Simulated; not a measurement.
# Ni3CsO10Sr2, PBE +U: a self-consistent calculation at fixed positions

Program: an electronic-structure code (development build), plane waves with its own PAW datasets. The cell is a known structure type with other elements put in, at an estimated volume. It was generated, and needn't be a real material.

## Input

Lengths are in Å, energies in eV and positions fractional. Keys for the starting density, mixing and convergence are left out.

```yaml
crystal:
  lattice:
    - [3.804465, 0.0, 0.0]
    - [0.0, 3.804465, 0.0]
    - [0.0, 0.0, 15.006787]
  atoms:
    - { symbol: Ni, position: [0.0, 0.0, 0.2839], spin: 2.0 }
    - { symbol: Ni, position: [0.0, 0.0, 0.7161], spin: 2.0 }
    - { symbol: Cs, position: [0.5, 0.5, 0.5] }
    - { symbol: Ni, position: [0.0, 0.0, 0.0], spin: -2.0 }
    - { symbol: O, position: [0.0, 0.0, 0.128] }
    - { symbol: O, position: [0.0, 0.0, 0.872] }
    - { symbol: O, position: [0.0, 0.5, 0.0] }
    - { symbol: O, position: [0.5, 0.0, 0.0] }
    - { symbol: Sr, position: [0.5, 0.5, 0.1445] }
    - { symbol: Sr, position: [0.5, 0.5, 0.8555] }
    - { symbol: O, position: [0.0, 0.0, 0.39] }
    - { symbol: O, position: [0.0, 0.0, 0.61] }
    - { symbol: O, position: [0.0, 0.5, 0.258] }
    - { symbol: O, position: [0.5, 0.0, 0.258] }
    - { symbol: O, position: [0.0, 0.5, 0.742] }
    - { symbol: O, position: [0.5, 0.0, 0.742] }
kpoints:
  mp_grid: { grid: [5, 5, 2], shift: [0.0, 0.0, 0.5] }
magnetization:
  spin_polarized: true
scf:
  occupations: { method: fermi_dirac }
hamiltonian:
  pseudopotentials: { kind: paw }
  xc: pbe
  hubbard:
    sites: [{ species: Ni, l: d, u_eff: 2.23 }]
    projectors: all-electron-ortho-atomic
basis:
  ecutwfc: 420
```

## Result

- Free energy: -35940.1768 eV per cell, -2246.2610 eV per atom (its zero depends on the PAW datasets)
- Energy extrapolated to zero smearing: -35939.9718 eV per cell
- Valence electrons: 143
- k-points at the start of the run: 6
- Spin: collinear
- Total spin moment of the cell: about 3.3 μB

Electrons near each atom are the smooth valence density's integral over a sphere (radii in Å: Ni 1.38, Cs 1.40, O 0.95, Sr 1.40). The spheres may overlap, only waves up to 11 Å⁻¹ are summed, and the values aren't ionic charges. The spin moments are the program's own, from other spheres that don't overlap.

| Atom | Electrons | Spin moment, μB |
|---|---|---|
| Ni 1 | 18.98 | 0.18 |
| Ni 2 | 18.98 | 0.18 |
| Cs 3 | 6.68 | 0.01 |
| Ni 4 | 18.64 | -0.48 |
| O 5 | 5.53 | 0.29 |
| O 6 | 5.53 | 0.29 |
| O 7 | 5.55 | 0.39 |
| O 8 | 5.55 | 0.39 |
| Sr 9 | 8.07 | 0.00 |
| Sr 10 | 8.07 | 0.00 |
| O 11 | 5.62 | 0.38 |
| O 12 | 5.62 | 0.38 |
| O 13 | 5.53 | 0.19 |
| O 14 | 5.53 | 0.19 |
| O 15 | 5.53 | 0.19 |
| O 16 | 5.53 | 0.19 |

Long-wave Fourier components of the smooth valence density, as its integral over the cell times exp(-iG·r), in electrons:

| h k l | d, Å | Re | Im |
|---|---|---|---|
| 0 0 1 | 15.007 | 23.3 | 0.00 |
| 0 0 2 | 7.503 | -20.5 | 0.00 |
| 0 0 3 | 5.002 | 27.1 | 0.00 |
| 0 1 0 | 3.804 | 47.6 | 0.00 |
| 1 0 0 | 3.804 | 47.6 | 0.00 |
| 0 0 4 | 3.752 | 37.9 | 0.00 |
| 0 1 1 | 3.688 | 4.76 | 0.00 |
| 0 1 -1 | 3.688 | 4.76 | 0.00 |
| 1 0 1 | 3.688 | 4.76 | 0.00 |
| 1 0 -1 | 3.688 | 4.76 | 0.00 |
| 0 1 2 | 3.393 | -11.1 | 0.00 |
| 0 1 -2 | 3.393 | -11.1 | 0.00 |
| 1 0 2 | 3.393 | -11.1 | 0.00 |
| 1 0 -2 | 3.393 | -11.1 | 0.00 |

This state isn't known to be the ground state.
